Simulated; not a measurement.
# Ba2Sb4, a composed functional: a self-consistent calculation at fixed positions

Program: an electronic-structure code (development build), plane waves with its own PAW datasets. The cell is strained, with displaced atoms. It was generated, and needn't be a real material.

## Input

Lengths are in Å, energies in eV and positions fractional. Keys for the starting density, mixing and convergence are left out.

```yaml
crystal:
  lattice:
    - [5.087201, -0.019395, 0.062624]
    - [-0.016322, 4.299115, 0.046436]
    - [-1.744684, 0.105563, 8.984525]
  atoms:
    - { symbol: Ba, position: [0.410324, 0.24354, 0.269641] }
    - { symbol: Ba, position: [0.589988, 0.753749, 0.714335] }
    - { symbol: Sb, position: [0.851859, 0.255537, 0.021798] }
    - { symbol: Sb, position: [0.169414, 0.764096, 0.978112] }
    - { symbol: Sb, position: [0.036507, 0.242443, 0.595602] }
    - { symbol: Sb, position: [0.954062, 0.762214, 0.400004] }
kpoints:
  mp_grid: { grid: [3, 3, 1], shift: [0, 0, 0] }
magnetization:
  spin_polarized: false
scf:
  occupations: { method: fermi_dirac, width: 0.087 }
hamiltonian:
  pseudopotentials: { kind: paw }
  xc: { exchange: pbe, correlation: pbe, exx: { coeff: 0.331 } }
basis:
  ecutwfc: 420
```

## Result

The hybrid ran on the mesh above. Its free energy and density were then corrected to a 4×4×2 mesh, by adding the change that a PBE run showed between the two meshes.

- Free energy: -37870.1174 eV per cell, -6311.6862 eV per atom (its zero depends on the PAW datasets)
- Valence electrons: 80
- k-points at the start of the run: 5
- Spin: not polarised

Electrons near each atom are the smooth valence density's integral over a sphere (radii in Å: Ba 1.40, Sb 1.40). The spheres may overlap, only waves up to 11 Å⁻¹ are summed, and the values aren't ionic charges.

| Atom | Electrons |
|---|---|
| Ba 1 | 7.39 |
| Ba 2 | 7.38 |
| Sb 3 | 13.19 |
| Sb 4 | 13.19 |
| Sb 5 | 13.18 |
| Sb 6 | 13.18 |

Long-wave Fourier components of the smooth valence density, as the integral over the cell of the density times exp(-iG·r), in electrons:

| h k l | d, Å | Re | Im |
|---|---|---|---|
| 0 0 1 | 9.004 | 1.91 | -0.46 |
| 1 0 0 | 5.006 | 25.6 | -0.18 |
| 1 0 -1 | 4.750 | -3.91 | -1.46 |
| 0 0 2 | 4.502 | 18.8 | -0.89 |
| 0 1 0 | 4.298 | 2.39 | -0.06 |
| 1 0 1 | 4.077 | -3.85 | -1.78 |
| 0 1 1 | 3.912 | -0.96 | -0.46 |
| 0 1 -1 | 3.846 | -0.28 | -0.24 |
| 1 0 -2 | 3.691 | 23.4 | -0.93 |
| 1 -1 0 | 3.267 | -5.87 | 0.32 |
| 1 1 0 | 3.256 | 8.15 | -2.20 |
| 1 -1 -1 | 3.211 | -5.80 | -0.08 |
| 1 1 -1 | 3.164 | 4.23 | -2.00 |
| 0 1 2 | 3.143 | -19.4 | 0.31 |

This state isn't known to be the ground state.
